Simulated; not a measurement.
# Ni2O8Cl2Co2, r2SCAN: a self-consistent calculation at fixed positions

Program: an electronic-structure code (development build), plane waves with its own PAW datasets. The cell is a known structure type with other elements put in, at an estimated volume. It was generated, and needn't be a real material.

## Input

Lengths are in Å, energies in eV and positions fractional. Keys for the starting density, mixing and convergence are left out.

```yaml
crystal:
  lattice:
    - [6.56352933, 0.0, 0.0]
    - [0.0, 6.56352933, 0.0]
    - [0.0, 0.0, 4.99630961]
  atoms:
    - { symbol: Ni, position: [0.75, 0.25, 0.0] }
    - { symbol: Ni, position: [0.25, 0.75, 0.0] }
    - { symbol: O, position: [0.25, 0.9608, 0.2067] }
    - { symbol: O, position: [0.5392, 0.25, 0.2067] }
    - { symbol: O, position: [0.25, 0.5392, 0.2067] }
    - { symbol: O, position: [0.9608, 0.25, 0.2067] }
    - { symbol: O, position: [0.75, 0.0392, 0.7933] }
    - { symbol: O, position: [0.0392, 0.75, 0.7933] }
    - { symbol: O, position: [0.75, 0.4608, 0.7933] }
    - { symbol: O, position: [0.4608, 0.75, 0.7933] }
    - { symbol: Cl, position: [0.25, 0.25, 0.7091] }
    - { symbol: Cl, position: [0.75, 0.75, 0.2909] }
    - { symbol: Co, position: [0.25, 0.25, 0.2704] }
    - { symbol: Co, position: [0.75, 0.75, 0.7296] }
kpoints:
  mp_grid: { grid: [3, 3, 4], shift: [0.0, 0.0, 0.5] }
magnetization:
  spin_polarized: false
scf:
  occupations: { method: cold, width: 0.0345 }
  lower_state_search: "off"
hamiltonian:
  pseudopotentials: { kind: paw }
  xc: r2scan
basis:
  ecutwfc: 500
```

## Result

- Free energy: -28649.5356 eV per cell, -2046.3954 eV per atom (its zero depends on the PAW datasets)
- Energy extrapolated to zero smearing: -28649.5368 eV per cell
- Valence electrons: 132
- k-points at the start of the run: 6
- Spin: not polarised

Electrons near each atom are the smooth valence density's integral over a sphere (radii in Å: Ni 1.38, O 0.95, Cl 1.28, Co 1.39). The spheres may overlap, only waves up to 11 Å⁻¹ are summed, and the values aren't ionic charges.

| Atom | Electrons |
|---|---|
| Ni 1 | 19.44 |
| Ni 2 | 19.44 |
| O 3 | 5.54 |
| O 4 | 5.54 |
| O 5 | 5.54 |
| O 6 | 5.54 |
| O 7 | 5.54 |
| O 8 | 5.54 |
| O 9 | 5.54 |
| O 10 | 5.54 |
| Cl 11 | 6.15 |
| Cl 12 | 6.15 |
| Co 13 | 17.07 |
| Co 14 | 17.07 |

Long-wave Fourier components of the smooth valence density, as its integral over the cell times exp(-iG·r), in electrons:

| h k l | d, Å | Re | Im |
|---|---|---|---|
| 0 0 1 | 4.996 | 36.3 | 0.00 |
| 1 1 0 | 4.641 | 1.93 | 0.00 |
| 1 -1 0 | 4.641 | -1.93 | 0.00 |
| 0 1 1 | 3.975 | -33.0 | 0.00 |
| 0 1 -1 | 3.975 | 33.0 | 0.00 |
| 1 0 1 | 3.975 | -33.0 | 0.00 |
| 1 0 -1 | 3.975 | 33.0 | 0.00 |
| 1 1 1 | 3.400 | 35.9 | 0.00 |
| 1 1 -1 | 3.400 | 35.9 | 0.00 |
| 1 -1 1 | 3.400 | -35.9 | 0.00 |
| 1 -1 -1 | 3.400 | -35.9 | 0.00 |
| 0 2 0 | 3.282 | -63.1 | 0.00 |
| 2 0 0 | 3.282 | -63.1 | 0.00 |
| 0 2 1 | 2.743 | -21.3 | 0.00 |

This state isn't known to be the ground state.
